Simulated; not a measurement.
# Ge2ThRu2, r2SCAN: a self-consistent calculation at fixed positions

Program: an electronic-structure code (development build), plane waves with its own PAW datasets. The cell is disordered. It was generated, and needn't be a real material.

## Input

Lengths are in Å, energies in eV and positions fractional. Keys for the starting density, mixing and convergence are left out.

```yaml
crystal:
  lattice:
    - [4.953325, -0.016602, 0.826041]
    - [-0.781324, 3.836903, -0.651095]
    - [-0.052044, 0.126819, 4.777621]
  atoms:
    - { symbol: Ge, position: [0.563746, 0.495899, 0.478707] }
    - { symbol: Ge, position: [0.777754, 0.921747, 0.790043] }
    - { symbol: Th, position: [0.178309, 0.897643, 0.325488] }
    - { symbol: Ru, position: [0.105238, 0.465569, 0.786717] }
    - { symbol: Ru, position: [0.542447, 0.388933, 0.97134] }
kpoints:
  mp_grid: { grid: [4, 5, 4], shift: [0.0, 0.0, 0.0] }
magnetization:
  spin_polarized: false
scf:
  occupations: { method: fermi_dirac, width: 0.0321 }
  lower_state_search: "off"
hamiltonian:
  pseudopotentials: { kind: paw }
  xc: r2scan
basis:
  ecutwfc: 500
```

## Result

- Free energy: -33631.9093 eV per cell, -6726.3819 eV per atom (its zero depends on the PAW datasets)
- Energy extrapolated to zero smearing: -33631.9016 eV per cell
- Valence electrons: 72
- k-points at the start of the run: 42
- Spin: not polarised

Electrons near each atom are the smooth valence density's integral over a sphere (radii in Å: Ge 1.40, Th 1.40, Ru 1.40). The spheres may overlap, only waves up to 11 Å⁻¹ are summed, and the values aren't ionic charges.

| Atom | Electrons |
|---|---|
| Ge 1 | 13.59 |
| Ge 2 | 13.63 |
| Th 3 | 8.72 |
| Ru 4 | 15.46 |
| Ru 5 | 15.57 |

Long-wave Fourier components of the smooth valence density, as the integral over the cell of the density times exp(-iG·r), in electrons:

| h k l | d, Å | Re | Im |
|---|---|---|---|
| 1 0 0 | 4.854 | -7.96 | 4.98 |
| 0 0 1 | 4.697 | 3.56 | 18.3 |
| 0 1 0 | 3.847 | -17.1 | -1.67 |
| 1 0 1 | 3.613 | -7.19 | 9.90 |
| 1 -1 0 | 3.375 | 14.2 | -1.39 |
| 1 0 -1 | 3.179 | 7.59 | -5.88 |
| 0 1 -1 | 3.143 | -0.32 | -2.56 |
| 1 -1 1 | 3.012 | -20.1 | 1.68 |
| 0 1 1 | 2.833 | 1.58 | -8.90 |
| 1 1 0 | 2.749 | 8.47 | 11.6 |
| 1 -1 -1 | 2.532 | 11.2 | 0.88 |
| 2 0 0 | 2.427 | 4.94 | -16.4 |
| 1 1 -1 | 2.376 | 8.50 | 19.7 |
| 1 1 1 | 2.369 | -16.6 | -1.39 |

This state isn't known to be the ground state.
